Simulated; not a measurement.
# Sb2Eu2Mn2F2, a composed functional: a self-consistent calculation at fixed positions

Program: an electronic-structure code (development build), plane waves with its own PAW datasets. The cell is strained, with displaced atoms. It was generated, and needn't be a real material.

## Input

Lengths are in Å, energies in eV and positions fractional. Keys for the starting density, mixing and convergence are left out.

```yaml
crystal:
  lattice:
    - [4.480958, 0.013599, 0.010094]
    - [0.013599, 4.41793, 0.00647]
    - [0.022088, 0.014157, 9.703766]
  atoms:
    - { symbol: Sb, position: [0.079717, 0.527651, 0.313553] }
    - { symbol: Sb, position: [0.520877, 0.060369, 0.681837] }
    - { symbol: Eu, position: [0.537714, 0.101143, 0.15769] }
    - { symbol: Eu, position: [0.01563, 0.479923, 0.8554] }
    - { symbol: Mn, position: [0.983812, 0.052703, 0.491853] }
    - { symbol: Mn, position: [0.414182, 0.519618, 0.475068] }
    - { symbol: F, position: [0.489755, 0.481012, 0.97539] }
    - { symbol: F, position: [0.991785, 0.000507, 0.030749] }
kpoints:
  mp_grid: { grid: [4, 4, 2], shift: [0.5, 0.0, 0.0] }
magnetization:
  spin_polarized: false
scf:
  occupations: { method: fermi_dirac }
  lower_state_search: "off"
hamiltonian:
  pseudopotentials: { kind: paw }
  xc:
    exchange: { pbe: { weight: 1.0, kappa: 0.86, mu: 0.1838 } }
    correlation: pbe
basis:
  ecutwfc: 420
```

## Result

- Free energy: -39732.4578 eV per cell, -4966.5572 eV per atom (its zero depends on the PAW datasets)
- Energy extrapolated to zero smearing: -39731.3857 eV per cell
- Valence electrons: 108
- k-points at the start of the run: 16
- Spin: not polarised

Electrons near each atom are the smooth valence density's integral over a sphere (radii in Å: Sb 1.40, Eu 1.40, Mn 1.40, F 0.96). The spheres may overlap, only waves up to 11 Å⁻¹ are summed, and the values aren't ionic charges.

| Atom | Electrons |
|---|---|
| Sb 1 | 13.40 |
| Sb 2 | 13.07 |
| Eu 3 | 14.66 |
| Eu 4 | 14.62 |
| Mn 5 | 14.04 |
| Mn 6 | 14.42 |
| F 7 | 6.68 |
| F 8 | 6.67 |

Long-wave Fourier components of the smooth valence density, as its integral over the cell times exp(-iG·r), in electrons:

| h k l | d, Å | Re | Im |
|---|---|---|---|
| 0 0 1 | 9.704 | -8.22 | -4.18 |
| 0 0 2 | 4.852 | 12.3 | 5.05 |
| 1 0 0 | 4.481 | 0.69 | -7.61 |
| 0 1 0 | 4.418 | -3.57 | -14.7 |
| 1 0 1 | 4.075 | -3.76 | 6.39 |
| 1 0 -1 | 4.061 | 3.60 | 7.89 |
| 0 1 1 | 4.025 | -0.77 | -1.15 |
| 0 1 -1 | 4.016 | -2.38 | -3.13 |
| 1 0 2 | 3.299 | 13.1 | 23.9 |
| 1 0 -2 | 3.284 | -5.68 | -29.3 |
| 0 1 2 | 3.271 | -8.25 | -36.0 |
| 0 1 -2 | 3.262 | 7.77 | 38.1 |
| 0 0 3 | 3.235 | -12.2 | -3.99 |
| 1 1 0 | 3.156 | -0.53 | 21.0 |

This state isn't known to be the ground state.
